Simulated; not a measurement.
# P2K4Be, PBE: a self-consistent calculation at fixed positions

Program: an electronic-structure code (development build), plane waves with its own PAW datasets. The cell is strained, with displaced atoms. It was generated, and needn't be a real material.

## Input

Lengths are in Å, energies in eV and positions fractional. Keys for the starting density, mixing and convergence are left out.

```yaml
crystal:
  lattice:
    - [5.361773, 0.021273, 0.325422]
    - [-2.662463, 5.102992, -0.097975]
    - [0.475579, -3.297019, 8.212936]
  atoms:
    - { symbol: P, position: [0.074823, 0.153034, 0.242557] }
    - { symbol: P, position: [0.916075, 0.848614, 0.764585] }
    - { symbol: K, position: [0.370802, 0.758598, 0.119804] }
    - { symbol: K, position: [0.630821, 0.252673, 0.875197] }
    - { symbol: K, position: [0.206241, 0.409018, 0.626309] }
    - { symbol: K, position: [0.788523, 0.582648, 0.371834] }
    - { symbol: Be, position: [0.008223, 0.00919, 0.00744] }
kpoints:
  mp_grid: { grid: [4, 4, 3], shift: [0.0, 0.0, 0.5] }
magnetization:
  spin_polarized: false
scf:
  occupations: { method: fermi_dirac }
  lower_state_search: "off"
hamiltonian:
  pseudopotentials: { kind: paw }
  xc: pbe
basis:
  ecutwfc: 420
```

## Result

- Free energy: -7757.8292 eV per cell, -1108.2613 eV per atom (its zero depends on the PAW datasets)
- Energy extrapolated to zero smearing: -7757.8289 eV per cell
- Valence electrons: 48
- k-points at the start of the run: 26
- Spin: not polarised

Electrons near each atom are the smooth valence density's integral over a sphere (radii in Å: P 1.39, K 1.40, Be 1.31). The spheres may overlap, only waves up to 11 Å⁻¹ are summed, and the values aren't ionic charges.

| Atom | Electrons |
|---|---|
| P 1 | 4.49 |
| P 2 | 4.43 |
| K 3 | 7.85 |
| K 4 | 7.85 |
| K 5 | 7.84 |
| K 6 | 7.84 |
| Be 7 | 2.22 |

Long-wave Fourier components of the smooth valence density, as its integral over the cell times exp(-iG·r), in electrons:

| h k l | d, Å | Re | Im |
|---|---|---|---|
| 0 0 1 | 8.209 | 2.71 | 0.03 |
| 0 1 -1 | 4.980 | 1.49 | 0.65 |
| 0 1 0 | 4.765 | -5.93 | -0.40 |
| 1 0 0 | 4.758 | 1.82 | 0.22 |
| 1 -1 0 | 4.556 | 1.40 | -0.11 |
| 1 -1 1 | 4.551 | -8.00 | 0.00 |
| 1 0 -1 | 4.258 | -6.51 | 0.06 |
| 0 0 2 | 4.105 | -5.32 | 0.20 |
| 1 0 1 | 3.989 | -7.62 | -0.09 |
| 0 1 -2 | 3.885 | -7.32 | 0.86 |
| 0 1 1 | 3.593 | 16.3 | 0.22 |
| 1 -1 -1 | 3.587 | -7.06 | -0.30 |
| 1 -1 2 | 3.579 | 15.1 | 0.46 |
| 1 0 -2 | 3.230 | 15.3 | -0.42 |

This state isn't known to be the ground state.
